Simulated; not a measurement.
# Sr2ZnTiO6, r2SCAN: a self-consistent calculation at fixed positions

Program: an electronic-structure code (development build), plane waves with its own PAW datasets. The cell is a known structure type with other elements put in, at an estimated volume. It was generated, and needn't be a real material.

## Input

Lengths are in Å, energies in eV and positions fractional. Keys for the starting density, mixing and convergence are left out.

```yaml
crystal:
  lattice:
    - [0.0, 5.49773921, 0.0]
    - [5.49773921, 0.0, 0.0]
    - [2.7488696, 2.7488696, -3.92952924]
  atoms:
    - { symbol: Sr, position: [0.75, 0.25, 0.5] }
    - { symbol: Sr, position: [0.25, 0.75, 0.5] }
    - { symbol: Zn, position: [0.0, 0.0, 0.0] }
    - { symbol: Ti, position: [0.5, 0.5, 0.0] }
    - { symbol: O, position: [0.26114, 0.26114, 0.47772] }
    - { symbol: O, position: [0.73886, 0.73886, 0.52228] }
    - { symbol: O, position: [0.29333, 0.22558, 0.0] }
    - { symbol: O, position: [0.22558, 0.70667, 0.0] }
    - { symbol: O, position: [0.70667, 0.77442, 0.0] }
    - { symbol: O, position: [0.77442, 0.29333, 0.0] }
kpoints:
  mp_grid: { grid: [4, 4, 5], shift: [0.0, 0.0, 0.5] }
magnetization:
  spin_polarized: false
scf:
  occupations: { method: fermi_dirac }
  lower_state_search: "off"
hamiltonian:
  pseudopotentials: { kind: paw }
  xc: r2scan
basis:
  ecutwfc: 500
```

## Result

- Free energy: -16361.2074 eV per cell, -1636.1207 eV per atom (its zero depends on the PAW datasets)
- Energy extrapolated to zero smearing: -16361.0734 eV per cell
- Valence electrons: 80
- k-points at the start of the run: 42
- Spin: not polarised

Electrons near each atom are the smooth valence density's integral over a sphere (radii in Å: Sr 1.40, Zn 1.40, Ti 1.40, O 0.95). The spheres may overlap, only waves up to 11 Å⁻¹ are summed, and the values aren't ionic charges.

| Atom | Electrons |
|---|---|
| Sr 1 | 8.06 |
| Sr 2 | 8.06 |
| Zn 3 | 11.85 |
| Ti 4 | 12.72 |
| O 5 | 5.70 |
| O 6 | 5.70 |
| O 7 | 5.71 |
| O 8 | 5.71 |
| O 9 | 5.71 |
| O 10 | 5.71 |

Long-wave Fourier components of the smooth valence density, as its integral over the cell times exp(-iG·r), in electrons:

| h k l | d, Å | Re | Im |
|---|---|---|---|
| 0 1 0 | 4.505 | -1.27 | 0.00 |
| 0 1 1 | 4.505 | -1.27 | 0.00 |
| 1 0 0 | 4.505 | -1.27 | 0.00 |
| 1 0 1 | 4.505 | -1.27 | 0.00 |
| 0 0 1 | 3.929 | 16.2 | 0.00 |
| 1 1 1 | 3.888 | 15.2 | 0.00 |
| 1 -1 0 | 3.888 | 15.2 | 0.00 |
| 1 1 0 | 2.764 | 13.9 | 0.00 |
| 1 1 2 | 2.764 | 13.9 | 0.00 |
| 1 -1 1 | 2.764 | 13.9 | 0.00 |
| 1 -1 -1 | 2.764 | 13.9 | 0.00 |
| 0 2 1 | 2.749 | 16.1 | 0.00 |
| 2 0 1 | 2.749 | 16.1 | 0.00 |
| 0 1 2 | 2.365 | 2.19 | 0.00 |

This state isn't known to be the ground state.
